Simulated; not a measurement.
# Ca2Ti2F6, r2SCAN +U: a self-consistent calculation at fixed positions

Program: an electronic-structure code (development build), plane waves with its own PAW datasets. The cell is a known structure type with other elements put in, at an estimated volume. It was generated, and needn't be a real material.

## Input

Lengths are in Å, energies in eV and positions fractional. Keys for the starting density, mixing and convergence are left out.

```yaml
crystal:
  lattice:
    - [5.51607252, 0.0, 0.0]
    - [2.75803626, -2.79132829, -3.92949957]
    - [2.75803626, 2.79132829, -3.92949957]
  atoms:
    - { symbol: Ca, position: [0.0, 0.5, 0.5] }
    - { symbol: Ca, position: [0.5, 0.0, 0.0] }
    - { symbol: Ti, position: [0.25, 0.75, 0.75], spin: 0.7 }
    - { symbol: Ti, position: [0.75, 0.25, 0.25], spin: -0.7 }
    - { symbol: F, position: [0.0, 0.0, 0.0] }
    - { symbol: F, position: [0.5, 0.5, 0.5] }
    - { symbol: F, position: [0.0, 0.0, 0.5] }
    - { symbol: F, position: [0.5, 0.5, 0.0] }
    - { symbol: F, position: [0.0, 0.5, 0.0] }
    - { symbol: F, position: [0.5, 0.0, 0.5] }
  symmetry: { detect: false, time_reversal: true }
kpoints:
  mp_grid: { grid: [4, 4, 4], shift: [0.0, 0.0, 0.0] }
magnetization:
  spin_polarized: true
scf:
  occupations: { method: fermi_dirac }
hamiltonian:
  pseudopotentials: { kind: paw }
  xc: r2scan
  hubbard:
    projectors: all-electron-ortho-atomic
    sites: [{ species: Ti, l: d, u_eff: 2.95 }]
basis:
  ecutwfc: 500
```

## Result

- Free energy: -13515.9258 eV per cell, -1351.5926 eV per atom (its zero depends on the PAW datasets)
- Energy extrapolated to zero smearing: -13515.8592 eV per cell
- Valence electrons: 86
- k-points at the start of the run: 36
- Spin: collinear
- Total spin moment of the cell: about -1.3 μB

Electrons near each atom are the smooth valence density's integral over a sphere (radii in Å: Ca 1.40, Ti 1.40, F 0.96). The spheres may overlap, only waves up to 11 Å⁻¹ are summed, and the values aren't ionic charges. The spin moments are the program's own, from other spheres that don't overlap.

| Atom | Electrons | Spin moment, μB |
|---|---|---|
| Ca 1 | 8.50 | -0.28 |
| Ca 2 | 8.50 | -0.28 |
| Ti 3 | 12.01 | 1.27 |
| Ti 4 | 12.02 | -1.28 |
| F 5 | 6.84 | -0.02 |
| F 6 | 6.84 | -0.02 |
| F 7 | 6.84 | -0.02 |
| F 8 | 6.84 | -0.02 |
| F 9 | 6.84 | -0.02 |
| F 10 | 6.84 | -0.02 |

Long-wave Fourier components of the smooth valence density, as its integral over the cell times exp(-iG·r), in electrons:

| h k l | d, Å | Re | Im |
|---|---|---|---|
| 0 0 1 | 4.551 | 0.00 | 0.03 |
| 0 1 0 | 4.551 | 0.00 | -0.05 |
| 0 1 1 | 3.929 | -16.1 | 0.00 |
| 1 0 1 | 3.924 | 16.1 | 0.00 |
| 1 1 0 | 3.924 | 16.1 | 0.00 |
| 0 1 -1 | 2.791 | 14.2 | 0.00 |
| 1 0 -1 | 2.777 | -14.0 | 0.00 |
| 1 1 2 | 2.777 | -14.0 | 0.00 |
| 1 2 1 | 2.777 | -14.0 | 0.00 |
| 1 -1 0 | 2.777 | -14.0 | 0.00 |
| 2 1 1 | 2.758 | 13.7 | 0.00 |
| 1 0 2 | 2.374 | 0.00 | 0.07 |
| 1 1 -1 | 2.374 | 0.00 | -0.07 |
| 1 2 0 | 2.374 | 0.00 | -0.07 |

This state isn't known to be the ground state.
